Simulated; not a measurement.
# Ca2Cu2Sb2, RPBE: a self-consistent calculation at fixed positions

Program: an electronic-structure code (development build), plane waves with its own PAW datasets. The cell is a crystal's, with a point defect. It was generated, and needn't be a real material.

## Input

Lengths are in Å, energies in eV and positions fractional. Keys for the starting density, mixing and convergence are left out.

```yaml
crystal:
  lattice:
    - [4.533664, 0.015634, -0.008587]
    - [-2.253292, 3.875004, -0.010705]
    - [-0.015716, -0.031696, 8.056286]
  atoms:
    - { symbol: Ca, position: [0.971555, 0.997537, 0.013688] }
    - { symbol: Ca, position: [0.9725, 0.008677, 0.499268] }
    - { symbol: Cu, position: [0.344372, 0.650464, 0.763791] }
    - { symbol: Sb, position: [0.686964, 0.351183, 0.255675] }
    - { symbol: Sb, position: [0.322247, 0.649851, 0.249455] }
    - { symbol: Cu, position: [0.643399, 0.318921, 0.754689] }
kpoints:
  mp_grid: { grid: [5, 5, 3], shift: [0.0, 0.0, 0.0] }
magnetization:
  spin_polarized: false
scf:
  occupations: { method: cold, width: 0.0206 }
  lower_state_search: "off"
hamiltonian:
  pseudopotentials: { kind: paw }
  xc: rpbe
basis:
  ecutwfc: 420
```

## Result

- Free energy: -29888.2627 eV per cell, -4981.3771 eV per atom (its zero depends on the PAW datasets)
- Energy extrapolated to zero smearing: -29888.2626 eV per cell
- Valence electrons: 88
- k-points at the start of the run: 38
- Spin: not polarised

Electrons near each atom are the smooth valence density's integral over a sphere (radii in Å: Ca 1.40, Cu 1.40, Sb 1.40). The spheres may overlap, only waves up to 11 Å⁻¹ are summed, and the values aren't ionic charges.

| Atom | Electrons |
|---|---|
| Ca 1 | 8.47 |
| Ca 2 | 8.44 |
| Cu 3 | 18.27 |
| Sb 4 | 13.52 |
| Sb 5 | 13.52 |
| Cu 6 | 18.27 |

Long-wave Fourier components of the smooth valence density, as the integral over the cell of the density times exp(-iG·r), in electrons:

| h k l | d, Å | Re | Im |
|---|---|---|---|
| 0 0 1 | 8.056 | 1.64 | 8.12 |
| 0 0 2 | 4.028 | -40.3 | 3.35 |
| 1 0 0 | 3.927 | -14.6 | 1.93 |
| 1 -1 0 | 3.903 | -10.1 | 3.68 |
| 0 1 0 | 3.883 | -15.4 | -1.79 |
| 1 0 -1 | 3.540 | -1.95 | 9.56 |
| 1 0 1 | 3.520 | 0.07 | -11.7 |
| 1 -1 1 | 3.514 | -0.74 | -2.28 |
| 1 -1 -1 | 3.512 | -0.13 | 3.86 |
| 0 1 -1 | 3.508 | -2.39 | 5.72 |
| 0 1 1 | 3.487 | 0.81 | -2.88 |
| 1 0 -2 | 2.822 | 32.9 | 5.07 |
| 0 1 -2 | 2.806 | 35.0 | 4.22 |
| 1 -1 2 | 2.804 | 28.7 | -1.01 |

This state isn't known to be the ground state.
